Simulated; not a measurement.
# Cl6Ir2, r2SCAN: a self-consistent calculation at fixed positions

Program: an electronic-structure code (development build), plane waves with its own PAW datasets. The cell is a known structure type with other elements put in, then strained and with its atoms displaced. It was generated, and needn't be a real material.

## Input

Lengths are in Å, energies in eV and positions fractional. Keys for the starting density, mixing and convergence are left out.

```yaml
crystal:
  lattice:
    - [2.888835, 5.273341, -0.048134]
    - [3.149708, -5.424039, 0.039744]
    - [2.02061, -0.00164, -5.856456]
  atoms:
    - { symbol: Cl, position: [0.230223, 0.222017, 0.783811] }
    - { symbol: Cl, position: [0.770776, 0.770419, 0.228704] }
    - { symbol: Cl, position: [0.429188, 0.075003, 0.214569] }
    - { symbol: Cl, position: [0.932697, 0.57953, 0.780608] }
    - { symbol: Cl, position: [0.565016, 0.931768, 0.779349] }
    - { symbol: Cl, position: [0.068044, 0.417339, 0.222315] }
    - { symbol: Ir, position: [0.165536, 0.828362, 0.998762] }
    - { symbol: Ir, position: [0.842915, 0.175695, 0.999109] }
kpoints:
  mp_grid: { grid: [4, 4, 3], shift: [0.5, 0.0, 0.5] }
magnetization:
  spin_polarized: false
scf:
  occupations: { method: fermi_dirac }
  lower_state_search: "off"
hamiltonian:
  pseudopotentials: { kind: paw }
  xc: r2scan
basis:
  ecutwfc: 500
```

## Result

- Free energy: -30404.0560 eV per cell, -3800.5070 eV per atom (its zero depends on the PAW datasets)
- Energy extrapolated to zero smearing: -30404.0560 eV per cell
- Valence electrons: 76
- k-points at the start of the run: 24
- Spin: not polarised

Electrons near each atom are the smooth valence density's integral over a sphere (radii in Å: Cl 1.28, Ir 1.40). The spheres may overlap, only waves up to 11 Å⁻¹ are summed, and the values aren't ionic charges.

| Atom | Electrons |
|---|---|
| Cl 1 | 6.29 |
| Cl 2 | 6.24 |
| Cl 3 | 6.33 |
| Cl 4 | 6.31 |
| Cl 5 | 6.35 |
| Cl 6 | 6.31 |
| Ir 7 | 16.14 |
| Ir 8 | 16.07 |

Long-wave Fourier components of the smooth valence density, as the integral over the cell of the density times exp(-iG·r), in electrons:

| h k l | d, Å | Re | Im |
|---|---|---|---|
| 0 0 1 | 5.853 | 35.4 | 0.13 |
| 1 -1 0 | 5.343 | -16.8 | -0.30 |
| 0 1 0 | 5.141 | 14.7 | -0.41 |
| 1 0 0 | 4.924 | 15.7 | -0.58 |
| 0 1 1 | 4.569 | 13.2 | -0.23 |
| 1 0 1 | 4.461 | 15.4 | -0.90 |
| 1 -1 1 | 3.979 | -12.4 | -0.66 |
| 1 -1 -1 | 3.914 | -13.4 | 0.42 |
| 0 1 -1 | 3.407 | 9.96 | -0.83 |
| 1 0 -1 | 3.322 | 10.0 | -0.62 |
| 1 -2 0 | 3.094 | -19.9 | -0.18 |
| 1 1 1 | 2.975 | 17.3 | -0.67 |
| 2 -1 0 | 2.953 | -18.4 | 0.89 |
| 1 -2 -1 | 2.941 | 0.06 | 0.22 |

This state isn't known to be the ground state.
